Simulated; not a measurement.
# CH3, PBE0: a self-consistent calculation at fixed positions

Program: an electronic-structure code (development build), plane waves with its own PAW datasets. The system is an isolated atom, molecule or cluster in a periodic box.

## Input

Lengths are in Å, energies in eV and positions fractional. Keys for the starting density, mixing and convergence are left out.

```yaml
crystal:
  lattice:
    - [8.940703, 0.0, 0.0]
    - [0.0, 9.112422, 0.0]
    - [0.0, 0.0, 9.65533]
  atoms:
    - { symbol: C, position: [0.458857543, 0.469491031, 0.544933223], spin: 1.0 }
    - { symbol: H, position: [0.473679537, 0.57664572, 0.573800729] }
    - { symbol: H, position: [0.436414532, 0.46604467, 0.426199271] }
    - { symbol: H, position: [0.563585468, 0.42335428, 0.552239116] }
kpoints:
  mp_grid: { grid: [1, 1, 1], shift: [0, 0, 0] }
magnetization:
  spin_polarized: true
scf:
  occupations: { method: gaussian, width: 0.0105 }
hamiltonian:
  pseudopotentials: { kind: paw }
  xc: pbe0
basis:
  ecutwfc: 420
```

## Result

- Free energy: -296.8395 eV per cell, -74.2099 eV per atom (its zero depends on the PAW datasets)
- Valence electrons: 7
- k-points at the start of the run: 1
- Spin: collinear
- Total spin moment of the cell: about 1.0 μB

Electrons near each atom are the smooth valence density's integral over a sphere (radii in Å: C 1.06, H 0.66). The spheres may overlap, only waves up to 11 Å⁻¹ are summed, and the values aren't ionic charges. The spin moments are the program's own, from other spheres that don't overlap.

| Atom | Electrons | Spin moment, μB |
|---|---|---|
| C 1 | 4.25 | 0.15 |
| H 2 | 0.96 | 0.00 |
| H 3 | 0.79 | 0.00 |
| H 4 | 0.96 | 0.00 |

Long-wave Fourier components of the smooth valence density, as its integral over the cell times exp(-iG·r), in electrons:

| h k l | d, Å | Re | Im |
|---|---|---|---|
| 0 0 1 | 9.655 | -6.26 | 1.39 |
| 0 1 0 | 9.112 | -6.32 | -0.95 |
| 1 0 0 | 8.941 | -6.30 | -1.18 |
| 0 1 1 | 6.627 | 5.74 | -0.36 |
| 0 1 -1 | 6.627 | 5.58 | 2.10 |
| 1 0 1 | 6.560 | 5.73 | -0.24 |
| 1 0 -1 | 6.560 | 5.57 | 2.32 |
| 1 1 0 | 6.382 | 5.66 | 1.92 |
| 1 -1 0 | 6.382 | 5.73 | 0.26 |
| 1 1 1 | 5.324 | -5.21 | -0.55 |
| 1 1 -1 | 5.324 | -4.95 | -2.92 |
| 1 -1 1 | 5.324 | -5.15 | 0.87 |
| 1 -1 -1 | 5.324 | -5.14 | -1.28 |
| 0 0 2 | 4.828 | 4.44 | -2.26 |

This state isn't known to be the ground state.
